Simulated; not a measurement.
# MoCl6K2, r2SCAN: a self-consistent calculation at fixed positions

Program: an electronic-structure code (development build), plane waves with its own PAW datasets. The cell is disordered. It was generated, and needn't be a real material.

## Input

Lengths are in Å, energies in eV and positions fractional. Keys for the starting density, mixing and convergence are left out.

```yaml
crystal:
  lattice:
    - [6.427536, -1.052023, -0.739445]
    - [0.44275, 6.492482, -0.046516]
    - [-0.109622, -0.294398, 6.090058]
  atoms:
    - { symbol: Mo, position: [0.553567, 0.382199, 0.563192] }
    - { symbol: Cl, position: [0.50023, 0.559037, 0.123955] }
    - { symbol: Cl, position: [0.63728, 0.986094, 0.345195] }
    - { symbol: Cl, position: [0.885033, 0.566308, 0.325301] }
    - { symbol: Cl, position: [0.787538, 0.839898, 0.720645] }
    - { symbol: Cl, position: [0.987246, 0.933579, 0.200993] }
    - { symbol: Cl, position: [0.571284, 0.187979, 0.991453] }
    - { symbol: K, position: [0.280777, 0.837275, 0.652505] }
    - { symbol: K, position: [0.045403, 0.329498, 0.896472] }
kpoints:
  mp_grid: { grid: [3, 3, 3], shift: [0.5, 0.5, 0.5] }
magnetization:
  spin_polarized: false
scf:
  occupations: { method: fermi_dirac, width: 0.1227 }
  lower_state_search: "off"
hamiltonian:
  pseudopotentials: { kind: paw }
  xc: r2scan
basis:
  ecutwfc: 500
```

## Result

- Free energy: -14554.2831 eV per cell, -1617.1426 eV per atom (its zero depends on the PAW datasets)
- Energy extrapolated to zero smearing: -14553.9601 eV per cell
- Valence electrons: 74
- k-points at the start of the run: 14
- Spin: not polarised

Electrons near each atom are the smooth valence density's integral over a sphere (radii in Å: Mo 1.40, Cl 1.28, K 1.40). The spheres may overlap, only waves up to 11 Å⁻¹ are summed, and the values aren't ionic charges.

| Atom | Electrons |
|---|---|
| Mo 1 | 11.93 |
| Cl 2 | 6.14 |
| Cl 3 | 6.06 |
| Cl 4 | 6.12 |
| Cl 5 | 6.10 |
| Cl 6 | 6.13 |
| Cl 7 | 6.12 |
| K 8 | 7.80 |
| K 9 | 7.79 |

Long-wave Fourier components of the smooth valence density, as its integral over the cell times exp(-iG·r), in electrons:

| h k l | d, Å | Re | Im |
|---|---|---|---|
| 1 0 0 | 6.473 | -8.77 | 12.1 |
| 0 1 0 | 6.465 | -2.46 | -0.95 |
| 0 0 1 | 6.038 | -4.17 | 0.97 |
| 1 -1 0 | 4.822 | 2.93 | -7.36 |
| 1 0 -1 | 4.729 | 1.27 | -1.21 |
| 0 1 -1 | 4.572 | -1.79 | -6.08 |
| 1 1 0 | 4.360 | 7.07 | 6.24 |
| 0 1 1 | 4.269 | 4.15 | -6.30 |
| 1 0 1 | 4.157 | 13.6 | -5.11 |
| 1 -1 -1 | 3.853 | 1.74 | 13.6 |
| 1 1 -1 | 3.781 | -7.98 | -2.95 |
| 1 -1 1 | 3.689 | 0.03 | 7.63 |
| 1 1 1 | 3.331 | -1.83 | -1.19 |
| 2 0 0 | 3.236 | 12.6 | -6.46 |

This state isn't known to be the ground state.
